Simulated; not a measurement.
# ZnCl, r2SCAN: a self-consistent calculation at fixed positions

Program: an electronic-structure code (development build), plane waves with its own PAW datasets. The cell is a known structure type with other elements put in, at an estimated volume, with no exact symmetry. It was generated, and needn't be a real material.

## Input

Lengths are in Å, energies in eV and positions fractional. Keys for the starting density, mixing and convergence are left out.

```yaml
crystal:
  lattice:
    - [3.5336907, 0.0274539, -0.01765152]
    - [0.0274539, 3.54737843, -0.02160928]
    - [-0.01765152, -0.02160928, 3.54235856]
  atoms:
    - { symbol: Zn, position: [0.483876, 0.520158, 0.482296] }
    - { symbol: Cl, position: [0.014496, 0.01113, 0.99688] }
kpoints:
  mp_grid: { grid: [5, 5, 5], shift: [0.0, 0.5, 0.5] }
magnetization:
  spin_polarized: false
scf:
  occupations: { method: fermi_dirac }
  lower_state_search: "off"
hamiltonian:
  pseudopotentials: { kind: paw }
  xc: r2scan
basis:
  ecutwfc: 500
```

## Result

- Free energy: -4409.4362 eV per cell, -2204.7181 eV per atom (its zero depends on the PAW datasets)
- Energy extrapolated to zero smearing: -4409.4055 eV per cell
- Valence electrons: 19
- k-points at the start of the run: 63
- Spin: not polarised

Electrons near each atom are the smooth valence density's integral over a sphere (radii in Å: Zn 1.40, Cl 1.28). The spheres may overlap, only waves up to 11 Å⁻¹ are summed, and the values aren't ionic charges.

| Atom | Electrons |
|---|---|
| Zn 1 | 10.71 |
| Cl 2 | 6.13 |

Long-wave Fourier components of the smooth valence density, as its integral over the cell times exp(-iG·r), in electrons:

| h k l | d, Å | Re | Im |
|---|---|---|---|
| 0 1 0 | 3.547 | -4.72 | 0.84 |
| 0 0 1 | 3.542 | -4.73 | -0.92 |
| 1 0 0 | 3.533 | -4.76 | -1.30 |
| 1 1 0 | 2.523 | 10.2 | -0.61 |
| 0 1 -1 | 2.522 | 9.96 | -2.02 |
| 1 0 -1 | 2.514 | 10.1 | -0.36 |
| 0 1 1 | 2.491 | 10.1 | -0.24 |
| 1 0 1 | 2.489 | 9.88 | 1.40 |
| 1 -1 0 | 2.484 | 9.84 | 1.64 |
| 1 1 -1 | 2.070 | -5.12 | 0.64 |
| 1 1 1 | 2.040 | -5.14 | -0.77 |
| 1 -1 1 | 2.035 | -4.77 | -2.19 |
| 1 -1 -1 | 2.032 | -5.10 | -0.82 |
| 0 2 0 | 1.773 | 6.44 | -1.57 |

This state isn't known to be the ground state.
